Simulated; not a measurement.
# HfF3Nd, BLYP: a self-consistent calculation at fixed positions

Program: an electronic-structure code (development build), plane waves with its own PAW datasets. The cell is a slab in vacuum. It was generated, and needn't be a real material.

## Input

Lengths are in Å, energies in eV and positions fractional. Keys for the starting density, mixing and convergence are left out.

```yaml
crystal:
  lattice:
    - [6.054341, 0.0, 0.0]
    - [0.009189, -4.257875, 0.0]
    - [0.0, 0.0, 11.737959]
  atoms:
    - { symbol: Hf, position: [0.613899, 0.5268, 0.067247], spin: 0.0 }
    - { symbol: F, position: [0.382621, 0.496363, 0.190745], spin: 0.0 }
    - { symbol: F, position: [0.874147, 0.456104, 0.181525], spin: 0.0 }
    - { symbol: F, position: [0.623364, 0.001354, 0.063134], spin: 0.0 }
    - { symbol: Nd, position: [0.101818, 0.992221, 0.053291], spin: 3.0 }
kpoints:
  mp_grid: { grid: [3, 4, 1], shift: [0.0, 0.5, 0.0] }
magnetization:
  spin_polarized: true
scf:
  occupations: { method: fermi_dirac }
hamiltonian:
  pseudopotentials: { kind: paw }
  xc: blyp
basis:
  ecutwfc: 420
```

## Result

- Free energy: -25531.8331 eV per cell, -5106.3666 eV per atom (its zero depends on the PAW datasets)
- Energy extrapolated to zero smearing: -25531.7525 eV per cell
- Valence electrons: 61
- k-points at the start of the run: 6
- Spin: collinear
- Total spin moment of the cell: about 4.8 μB

Electrons near each atom are the smooth valence density's integral over a sphere (radii in Å: Hf 1.40, F 0.96, Nd 1.40). The spheres may overlap, only waves up to 11 Å⁻¹ are summed, and the values aren't ionic charges. The spin moments are the program's own, from other spheres that don't overlap.

| Atom | Electrons | Spin moment, μB |
|---|---|---|
| Hf 1 | 23.99 | 0.12 |
| F 2 | 6.69 | 0.02 |
| F 3 | 6.68 | 0.02 |
| F 4 | 6.75 | 0.01 |
| Nd 5 | 11.50 | 3.73 |

Long-wave Fourier components of the smooth valence density, as its integral over the cell times exp(-iG·r), in electrons:

| h k l | d, Å | Re | Im |
|---|---|---|---|
| 0 0 1 | 11.738 | 46.9 | -29.9 |
| 1 0 0 | 6.054 | -13.3 | 13.2 |
| 0 0 2 | 5.869 | 19.3 | -37.8 |
| 1 0 1 | 5.381 | -5.64 | 18.0 |
| 1 0 -1 | 5.381 | -17.2 | 5.67 |
| 0 1 0 | 4.258 | -17.7 | 1.95 |
| 1 0 2 | 4.214 | 3.21 | 17.7 |
| 1 0 -2 | 4.214 | -17.2 | -2.08 |
| 0 1 1 | 4.003 | -9.35 | 16.7 |
| 0 1 -1 | 4.003 | -9.05 | -11.4 |
| 0 0 3 | 3.913 | 1.84 | -27.5 |
| 1 1 0 | 3.486 | 15.6 | -15.8 |
| 1 -1 0 | 3.479 | 17.1 | -9.67 |
| 0 1 2 | 3.446 | 7.00 | 16.5 |

This state isn't known to be the ground state. An open f shell has many self-consistent states, and a run often ends in a higher one.
